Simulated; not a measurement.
# Ca8F15, PBE: a self-consistent calculation at fixed positions

Program: an electronic-structure code (development build), plane waves with its own PAW datasets. The cell is a crystal's, with a point defect. It was generated, and needn't be a real material.

## Input

Lengths are in Å, energies in eV and positions fractional. Keys for the starting density, mixing and convergence are left out.

```yaml
crystal:
  lattice:
    - [0.0, 5.53281516, 5.53281516]
    - [5.53281516, 0.0, 5.53281516]
    - [5.53281516, 5.53281516, 0.0]
  atoms:
    - { symbol: Ca, position: [0.004160058, 0.004160058, 0.004160058], spin: 0.25 }
    - { symbol: Ca, position: [0.004160058, 0.004160058, 0.487519825], spin: 0.25 }
    - { symbol: Ca, position: [0.004160058, 0.487519825, 0.004160058], spin: 0.25 }
    - { symbol: Ca, position: [0.0, 0.5, 0.5] }
    - { symbol: Ca, position: [0.487519825, 0.004160058, 0.004160058], spin: 0.25 }
    - { symbol: Ca, position: [0.5, 0.0, 0.5] }
    - { symbol: Ca, position: [0.5, 0.5, 0.0] }
    - { symbol: Ca, position: [0.5, 0.5, 0.5] }
    - { symbol: F, position: [0.125, 0.125, 0.125] }
    - { symbol: F, position: [0.125, 0.125, 0.625] }
    - { symbol: F, position: [0.125, 0.625, 0.125] }
    - { symbol: F, position: [0.125, 0.625, 0.625] }
    - { symbol: F, position: [0.625, 0.125, 0.125] }
    - { symbol: F, position: [0.625, 0.125, 0.625] }
    - { symbol: F, position: [0.625, 0.625, 0.125] }
    - { symbol: F, position: [0.625, 0.625, 0.625] }
    - { symbol: F, position: [0.375, 0.375, 0.375] }
    - { symbol: F, position: [0.375, 0.375, 0.875] }
    - { symbol: F, position: [0.375, 0.875, 0.375] }
    - { symbol: F, position: [0.375, 0.875, 0.875] }
    - { symbol: F, position: [0.875, 0.375, 0.375] }
    - { symbol: F, position: [0.875, 0.375, 0.875] }
    - { symbol: F, position: [0.875, 0.875, 0.375] }
kpoints:
  mp_grid: { grid: [3, 3, 3], shift: [0.0, 0.0, 0.0] }
magnetization:
  spin_polarized: true
scf:
  occupations: { method: fermi_dirac, width: 0.0317 }
hamiltonian:
  pseudopotentials: { kind: paw }
  xc: pbe
basis:
  ecutwfc: 420
```

## Result

- Free energy: -26706.2515 eV per cell, -1161.1414 eV per atom (its zero depends on the PAW datasets)
- Energy extrapolated to zero smearing: -26706.2514 eV per cell
- Valence electrons: 185
- k-points at the start of the run: 4
- Spin: collinear
- Total spin moment of the cell: about 1.0 μB

Electrons near each atom are the smooth valence density's integral over a sphere (radii in Å: Ca 1.40, F 0.96). The spheres may overlap, only waves up to 11 Å⁻¹ are summed, and the values aren't ionic charges. The spin moments are the program's own, from other spheres that don't overlap.

| Atom | Electrons | Spin moment, μB |
|---|---|---|
| Ca 1 | 8.47 | 0.03 |
| Ca 2 | 8.47 | 0.03 |
| Ca 3 | 8.47 | 0.03 |
| Ca 4 | 8.46 | 0.00 |
| Ca 5 | 8.47 | 0.03 |
| Ca 6 | 8.46 | 0.00 |
| Ca 7 | 8.46 | 0.00 |
| Ca 8 | 8.46 | 0.00 |
| F 9 | 6.75 | 0.01 |
| F 10 | 6.72 | 0.01 |
| F 11 | 6.72 | 0.01 |
| F 12 | 6.72 | 0.01 |
| F 13 | 6.72 | 0.01 |
| F 14 | 6.72 | 0.01 |
| F 15 | 6.72 | 0.01 |
| F 16 | 6.73 | 0.00 |
| F 17 | 6.73 | 0.00 |
| F 18 | 6.73 | 0.00 |
| F 19 | 6.73 | 0.00 |
| F 20 | 6.73 | 0.00 |
| F 21 | 6.73 | 0.00 |
| F 22 | 6.73 | 0.00 |
| F 23 | 6.73 | 0.00 |

Long-wave Fourier components of the smooth valence density, as its integral over the cell times exp(-iG·r), in electrons:

| h k l | d, Å | Re | Im |
|---|---|---|---|
| 0 0 1 | 6.389 | -4.68 | -5.95 |
| 0 1 0 | 6.389 | -4.68 | -5.95 |
| 1 0 0 | 6.389 | -4.68 | -5.95 |
| 1 1 1 | 6.389 | 4.68 | -5.95 |
| 0 1 1 | 5.533 | 0.00 | -8.12 |
| 1 0 1 | 5.533 | 0.00 | -8.12 |
| 1 1 0 | 5.533 | 0.00 | -8.12 |
| 0 1 -1 | 3.912 | -5.98 | 0.00 |
| 1 0 -1 | 3.912 | -5.98 | 0.00 |
| 1 1 2 | 3.912 | 5.98 | 0.00 |
| 1 2 1 | 3.912 | 5.98 | 0.00 |
| 1 -1 0 | 3.912 | -5.98 | 0.00 |
| 2 1 1 | 3.912 | 5.98 | 0.00 |
| 0 1 2 | 3.336 | 3.96 | -4.39 |

This state isn't known to be the ground state.
